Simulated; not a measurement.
# RhF6O2Br, r2SCAN: a self-consistent calculation at fixed positions

Program: an electronic-structure code (development build), plane waves with its own PAW datasets. The cell is a crystal's, with a point defect. It was generated, and needn't be a real material.

## Input

Lengths are in Å, energies in eV and positions fractional. Keys for the starting density, mixing and convergence are left out.

```yaml
crystal:
  lattice:
    - [5.332979, -0.000305, 0.079382]
    - [1.138182, 5.500034, 0.046239]
    - [0.111055, 1.152466, 5.469672]
  atoms:
    - { symbol: Rh, position: [0.036452, 0.984954, 0.015164] }
    - { symbol: F, position: [0.084488, 0.242418, 0.706253] }
    - { symbol: F, position: [0.911886, 0.763446, 0.294687] }
    - { symbol: O, position: [0.55284, 0.566914, 0.558811] }
    - { symbol: O, position: [0.429603, 0.447943, 0.434833] }
    - { symbol: F, position: [0.215061, 0.664578, 0.897771] }
    - { symbol: F, position: [0.78529, 0.30088, 0.109075] }
    - { symbol: F, position: [0.274028, 0.070452, 0.196384] }
    - { symbol: F, position: [0.734663, 0.9545, 0.812525] }
    - { symbol: Br, position: [0.423746, 0.27035, 0.851425] }
kpoints:
  mp_grid: { grid: [4, 4, 4], shift: [0.0, 0.0, 0.0] }
magnetization:
  spin_polarized: false
scf:
  occupations: { method: tetrahedron }
  lower_state_search: "off"
hamiltonian:
  pseudopotentials: { kind: paw }
  xc: r2scan
basis:
  ecutwfc: 500
```

## Result

- Free energy: -15185.3559 eV per cell, -1518.5356 eV per atom (its zero depends on the PAW datasets)
- Valence electrons: 78
- k-points at the start of the run: 36
- Spin: not polarised

Electrons near each atom are the smooth valence density's integral over a sphere (radii in Å: Rh 1.40, F 0.96, O 0.95, Br 1.40). The spheres may overlap, only waves up to 11 Å⁻¹ are summed, and the values aren't ionic charges.

| Atom | Electrons |
|---|---|
| Rh 1 | 16.38 |
| F 2 | 6.63 |
| F 3 | 6.62 |
| O 4 | 5.57 |
| O 5 | 5.60 |
| F 6 | 6.62 |
| F 7 | 6.57 |
| F 8 | 6.70 |
| F 9 | 6.61 |
| Br 10 | 5.76 |

Long-wave Fourier components of the smooth valence density, as its integral over the cell times exp(-iG·r), in electrons:

| h k l | d, Å | Re | Im |
|---|---|---|---|
| 0 0 1 | 5.461 | 18.5 | 1.99 |
| 0 1 0 | 5.376 | 11.1 | -4.49 |
| 1 0 0 | 5.223 | 12.0 | -5.66 |
| 0 1 1 | 4.314 | 23.7 | -4.23 |
| 1 1 0 | 4.188 | 16.8 | 3.94 |
| 1 0 -1 | 3.792 | 14.9 | 0.16 |
| 1 0 1 | 3.757 | 18.4 | -6.53 |
| 1 1 1 | 3.609 | 7.56 | -0.20 |
| 0 1 -1 | 3.481 | 16.6 | 0.14 |
| 1 -1 0 | 3.420 | 19.7 | -3.82 |
| 1 -1 -1 | 3.101 | 12.3 | -3.85 |
| 1 1 -1 | 3.096 | 14.3 | 2.62 |
| 1 -1 1 | 2.731 | -23.3 | -4.11 |
| 0 0 2 | 2.731 | 0.51 | 0.83 |

This state isn't known to be the ground state.
